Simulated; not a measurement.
# VF6Cs2Tl, a composed functional: a self-consistent calculation at fixed positions

Program: an electronic-structure code (development build), plane waves with its own PAW datasets. The cell matches entry 1534151 of the Crystallography Open Database, at 1.018 times its volume per atom.

## Input

Lengths are in Å, energies in eV and positions fractional. Keys for the starting density, mixing and convergence are left out.

```yaml
crystal:
  lattice:
    - [0.0, 4.645151, 4.645151]
    - [4.645151, 0.0, 4.645151]
    - [4.645151, 4.645151, 0.0]
  atoms:
    - { symbol: V, position: [0.0, 0.0, 0.0] }
    - { symbol: F, position: [0.79, 0.21, 0.21] }
    - { symbol: F, position: [0.21, 0.79, 0.21] }
    - { symbol: F, position: [0.21, 0.79, 0.79] }
    - { symbol: F, position: [0.79, 0.21, 0.79] }
    - { symbol: F, position: [0.21, 0.21, 0.79] }
    - { symbol: F, position: [0.79, 0.79, 0.21] }
    - { symbol: Cs, position: [0.25, 0.25, 0.25] }
    - { symbol: Cs, position: [0.75, 0.75, 0.75] }
    - { symbol: Tl, position: [0.5, 0.5, 0.5] }
kpoints:
  mp_grid: { grid: [4, 4, 4], shift: [0.0, 0.0, 0.0] }
magnetization:
  spin_polarized: false
scf:
  occupations: { method: fermi_dirac, width: 0.0305 }
  lower_state_search: "off"
hamiltonian:
  pseudopotentials: { kind: paw }
  xc: { exchange: r2scan, correlation: pbe }
basis:
  ecutwfc: 500
```

## Result

- Free energy: -30613.4210 eV per cell, -3061.3421 eV per atom (its zero depends on the PAW datasets)
- Energy extrapolated to zero smearing: -30613.3658 eV per cell
- Valence electrons: 86
- k-points at the start of the run: 8
- Spin: not polarised

Electrons near each atom are the smooth valence density's integral over a sphere (radii in Å: V 1.40, F 0.96, Cs 1.40, Tl 1.40). The spheres may overlap, only waves up to 11 Å⁻¹ are summed, and the values aren't ionic charges.

| Atom | Electrons |
|---|---|
| V 1 | 12.85 |
| F 2 | 6.75 |
| F 3 | 6.75 |
| F 4 | 6.75 |
| F 5 | 6.75 |
| F 6 | 6.75 |
| F 7 | 6.75 |
| Cs 8 | 6.69 |
| Cs 9 | 6.69 |
| Tl 10 | 11.15 |

Long-wave Fourier components of the smooth valence density, as its integral over the cell times exp(-iG·r), in electrons:

| h k l | d, Å | Re | Im |
|---|---|---|---|
| 0 0 1 | 5.364 | 10.4 | 0.00 |
| 0 1 0 | 5.364 | 10.4 | 0.00 |
| 1 0 0 | 5.364 | 10.4 | 0.00 |
| 1 1 1 | 5.364 | 10.4 | 0.00 |
| 0 1 1 | 4.645 | 23.6 | 0.00 |
| 1 0 1 | 4.645 | 23.6 | 0.00 |
| 1 1 0 | 4.645 | 23.6 | 0.00 |
| 0 1 -1 | 3.285 | 14.6 | 0.00 |
| 1 0 -1 | 3.285 | 14.6 | 0.00 |
| 1 1 2 | 3.285 | 14.6 | 0.00 |
| 1 -1 0 | 3.285 | 14.6 | 0.00 |
| 1 2 1 | 3.285 | 14.6 | 0.00 |
| 2 1 1 | 3.285 | 14.6 | 0.00 |
| 1 1 -1 | 2.801 | -0.69 | 0.00 |

This state isn't known to be the ground state.
